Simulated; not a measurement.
# FeCl2, a composed functional: a self-consistent calculation at fixed positions

Program: an electronic-structure code (development build), plane waves with its own PAW datasets. The cell is a known structure type with other elements put in, then strained and with its atoms displaced. It was generated, and needn't be a real material.

## Input

Lengths are in Å, energies in eV and positions fractional. Keys for the starting density, mixing and convergence are left out.

```yaml
crystal:
  lattice:
    - [1.768433, 3.070781, 0.003411]
    - [-1.770574, 3.072018, 0.00094]
    - [0.004129, 0.004197, 5.918057]
  atoms:
    - { symbol: Fe, position: [0.973864, 0.015952, 0.968884] }
    - { symbol: Cl, position: [0.331931, 0.279906, 0.248407] }
    - { symbol: Cl, position: [0.735978, 0.606378, 0.775089] }
kpoints:
  mp_grid: { grid: [4, 4, 2], shift: [0, 0, 0] }
magnetization:
  spin_polarized: false
scf:
  occupations: { method: gaussian, width: 0.0903 }
hamiltonian:
  pseudopotentials: { kind: paw }
  xc:
    exchange: pbe
    correlation: pbe
    exx: { coeff: 0.142, omega: 0.337 }
basis:
  ecutwfc: 420
```

## Result

The hybrid ran on the mesh above. Its free energy and density were then corrected to a 6×6×3 mesh, by adding the change that a PBE run showed between the two meshes.

- Free energy: -6640.0837 eV per cell, -2213.3612 eV per atom (its zero depends on the PAW datasets)
- Valence electrons: 30
- k-points at the start of the run: 20
- Spin: not polarised

Electrons near each atom are the smooth valence density's integral over a sphere (radii in Å: Fe 1.40, Cl 1.28). The spheres may overlap, only waves up to 11 Å⁻¹ are summed, and the values aren't ionic charges.

| Atom | Electrons |
|---|---|
| Fe 1 | 15.44 |
| Cl 2 | 6.16 |
| Cl 3 | 6.33 |

Long-wave Fourier components of the smooth valence density, as the integral over the cell of the density times exp(-iG·r), in electrons:

| h k l | d, Å | Re | Im |
|---|---|---|---|
| 0 0 1 | 5.918 | 15.1 | 2.65 |
| 1 1 0 | 3.071 | 6.78 | 0.03 |
| 0 1 0 | 3.067 | 7.96 | -2.47 |
| 1 0 0 | 3.066 | 9.27 | 2.36 |
| 0 0 2 | 2.959 | 3.80 | 5.34 |
| 1 1 1 | 2.728 | 14.5 | 3.07 |
| 1 1 -1 | 2.724 | 5.95 | -2.49 |
| 1 0 1 | 2.724 | 4.41 | 5.51 |
| 0 1 -1 | 2.724 | 14.6 | -1.18 |
| 0 1 1 | 2.723 | 5.57 | -0.54 |
| 1 0 -1 | 2.720 | 16.2 | -1.11 |
| 1 1 2 | 2.132 | 10.6 | 3.94 |
| 1 0 2 | 2.131 | 7.90 | 4.63 |
| 0 1 -2 | 2.130 | 9.83 | -3.20 |

This state isn't known to be the ground state. Spin polarisation was switched off, and a magnetic state may lie much lower.
